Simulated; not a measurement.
# BiNi2Li3O6, PBE: a self-consistent calculation at fixed positions

Program: an electronic-structure code (development build), plane waves with its own PAW datasets. The cell is a known structure type with other elements put in, then strained and with its atoms displaced. It was generated, and needn't be a real material.

## Input

Lengths are in Å, energies in eV and positions fractional. Keys for the starting density, mixing and convergence are left out.

```yaml
crystal:
  lattice:
    - [2.654643, 4.521489, -0.005202]
    - [2.568735, -4.471839, -0.009053]
    - [1.765216, 0.014567, -4.965521]
  atoms:
    - { symbol: Bi, position: [0.932043, 0.975531, 0.995619] }
    - { symbol: Ni, position: [0.319553, 0.665826, 0.002738] }
    - { symbol: Ni, position: [0.671247, 0.343313, 0.999024] }
    - { symbol: Li, position: [0.135036, 0.802558, 0.515768] }
    - { symbol: Li, position: [0.847162, 0.153078, 0.474472] }
    - { symbol: Li, position: [0.468252, 0.452542, 0.487687] }
    - { symbol: O, position: [0.775665, 0.781727, 0.771842] }
    - { symbol: O, position: [0.234259, 0.187162, 0.249906] }
    - { symbol: O, position: [0.42115, 0.127279, 0.804425] }
    - { symbol: O, position: [0.891995, 0.644985, 0.216628] }
    - { symbol: O, position: [0.616907, 0.923199, 0.19326] }
    - { symbol: O, position: [0.08155, 0.417842, 0.747819] }
kpoints:
  mp_grid: { grid: [4, 4, 4], shift: [0.0, 0.5, 0.5] }
magnetization:
  spin_polarized: false
scf:
  occupations: { method: fermi_dirac }
  lower_state_search: "off"
hamiltonian:
  pseudopotentials: { kind: paw }
  xc: pbe
basis:
  ecutwfc: 420
```

## Result

- Free energy: -28085.4967 eV per cell, -2340.4581 eV per atom (its zero depends on the PAW datasets)
- Energy extrapolated to zero smearing: -28085.3157 eV per cell
- Valence electrons: 96
- k-points at the start of the run: 32
- Spin: not polarised

Electrons near each atom are the smooth valence density's integral over a sphere (radii in Å: Bi 1.40, Ni 1.38, Li 1.40, O 0.95). The spheres may overlap, only waves up to 11 Å⁻¹ are summed, and the values aren't ionic charges.

| Atom | Electrons |
|---|---|
| Bi 1 | 15.21 |
| Ni 2 | 17.50 |
| Ni 3 | 18.03 |
| Li 4 | 3.25 |
| Li 5 | 3.03 |
| Li 6 | 3.23 |
| O 7 | 5.96 |
| O 8 | 5.63 |
| O 9 | 5.65 |
| O 10 | 5.88 |
| O 11 | 6.07 |
| O 12 | 5.68 |

Long-wave Fourier components of the smooth valence density, as its integral over the cell times exp(-iG·r), in electrons:

| h k l | d, Å | Re | Im |
|---|---|---|---|
| 0 0 1 | 4.961 | 41.7 | -0.10 |
| 1 -1 0 | 4.496 | -0.96 | -0.38 |
| 1 0 0 | 4.347 | -2.20 | 5.27 |
| 0 1 0 | 4.281 | -2.56 | 2.22 |
| 1 0 1 | 3.895 | -6.04 | 6.26 |
| 0 1 1 | 3.849 | -1.57 | 0.61 |
| 1 -1 -1 | 3.333 | -5.91 | 2.49 |
| 1 -1 1 | 3.330 | -8.26 | -1.26 |
| 1 0 -1 | 2.873 | -8.09 | 3.95 |
| 0 1 -1 | 2.852 | -6.43 | 5.31 |
| 2 -1 0 | 2.580 | 24.7 | 7.41 |
| 1 1 1 | 2.575 | 19.1 | 2.66 |
| 1 -2 0 | 2.539 | 29.1 | 2.52 |
| 1 0 2 | 2.498 | -5.68 | 0.03 |

This state isn't known to be the ground state.
